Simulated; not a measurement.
# Ta2O9CaBa3, a composed functional: a self-consistent calculation at fixed positions

Program: an electronic-structure code (development build), plane waves with its own PAW datasets. The cell is a known structure type with other elements put in, at an estimated volume, with no exact symmetry. It was generated, and needn't be a real material.

## Input

Lengths are in Å, energies in eV and positions fractional. Keys for the starting density, mixing and convergence are left out.

```yaml
crystal:
  lattice:
    - [2.89958931, 5.0294546, -0.01676219]
    - [-2.90426569, 5.03215466, -0.00424853]
    - [-0.01571055, -0.01522972, 7.26458737]
  atoms:
    - { symbol: Ta, position: [0.359642, 0.33374, 0.160447] }
    - { symbol: Ta, position: [0.669313, 0.681835, 0.838536] }
    - { symbol: O, position: [0.116873, 0.701962, 0.327587] }
    - { symbol: O, position: [0.139371, 0.193078, 0.311878] }
    - { symbol: O, position: [0.662913, 0.152465, 0.316091] }
    - { symbol: O, position: [0.864146, 0.347787, 0.669437] }
    - { symbol: O, position: [0.329197, 0.862857, 0.662282] }
    - { symbol: O, position: [0.862806, 0.819716, 0.686967] }
    - { symbol: Ca, position: [0.016189, 0.003521, 0.514478] }
    - { symbol: Ba, position: [0.976191, 0.005236, 0.983733] }
    - { symbol: O, position: [0.490238, 0.52743, 0.026405] }
    - { symbol: O, position: [0.002623, 0.521306, 0.005461] }
    - { symbol: O, position: [0.516523, 0.006811, 0.002853] }
    - { symbol: Ba, position: [0.378266, 0.309636, 0.661552] }
    - { symbol: Ba, position: [0.670993, 0.656221, 0.328032] }
kpoints:
  mp_grid: { grid: [4, 4, 3], shift: [0.5, 0.0, 0.0] }
magnetization:
  spin_polarized: false
scf:
  occupations: { method: fermi_dirac }
  lower_state_search: "off"
hamiltonian:
  pseudopotentials: { kind: paw }
  xc: { exchange: r2scan, correlation: pbe }
basis:
  ecutwfc: 500
```

## Result

- Free energy: -44737.5529 eV per cell, -2982.5035 eV per atom (its zero depends on the PAW datasets)
- Energy extrapolated to zero smearing: -44737.5529 eV per cell
- Valence electrons: 120
- k-points at the start of the run: 24
- Spin: not polarised

Electrons near each atom are the smooth valence density's integral over a sphere (radii in Å: Ta 1.40, O 0.95, Ca 1.40, Ba 1.40). The spheres may overlap, only waves up to 11 Å⁻¹ are summed, and the values aren't ionic charges.

| Atom | Electrons |
|---|---|
| Ta 1 | 11.68 |
| Ta 2 | 11.36 |
| O 3 | 5.70 |
| O 4 | 5.70 |
| O 5 | 5.78 |
| O 6 | 5.74 |
| O 7 | 5.77 |
| O 8 | 5.77 |
| Ca 9 | 9.55 |
| Ba 10 | 7.42 |
| O 11 | 5.84 |
| O 12 | 5.78 |
| O 13 | 5.84 |
| Ba 14 | 7.37 |
| Ba 15 | 7.39 |

Long-wave Fourier components of the smooth valence density, as its integral over the cell times exp(-iG·r), in electrons:

| h k l | d, Å | Re | Im |
|---|---|---|---|
| 0 0 1 | 7.264 | 4.77 | -0.46 |
| 1 1 0 | 5.031 | -2.96 | 2.08 |
| 0 1 0 | 5.029 | 0.43 | 1.18 |
| 1 0 0 | 5.025 | -0.07 | 2.69 |
| 1 0 -1 | 4.144 | -1.67 | 0.25 |
| 1 1 -1 | 4.144 | -23.4 | 5.03 |
| 0 1 1 | 4.138 | -23.4 | 4.40 |
| 0 1 -1 | 4.132 | 1.66 | -1.59 |
| 1 1 1 | 4.128 | 2.18 | 2.08 |
| 1 0 1 | 4.122 | -23.1 | 4.14 |
| 0 0 2 | 3.632 | -4.15 | -3.62 |
| 1 0 -2 | 2.952 | 14.6 | -4.83 |
| 1 1 -2 | 2.951 | 1.04 | 2.22 |
| 0 1 2 | 2.947 | -4.52 | 2.63 |

This state isn't known to be the ground state.
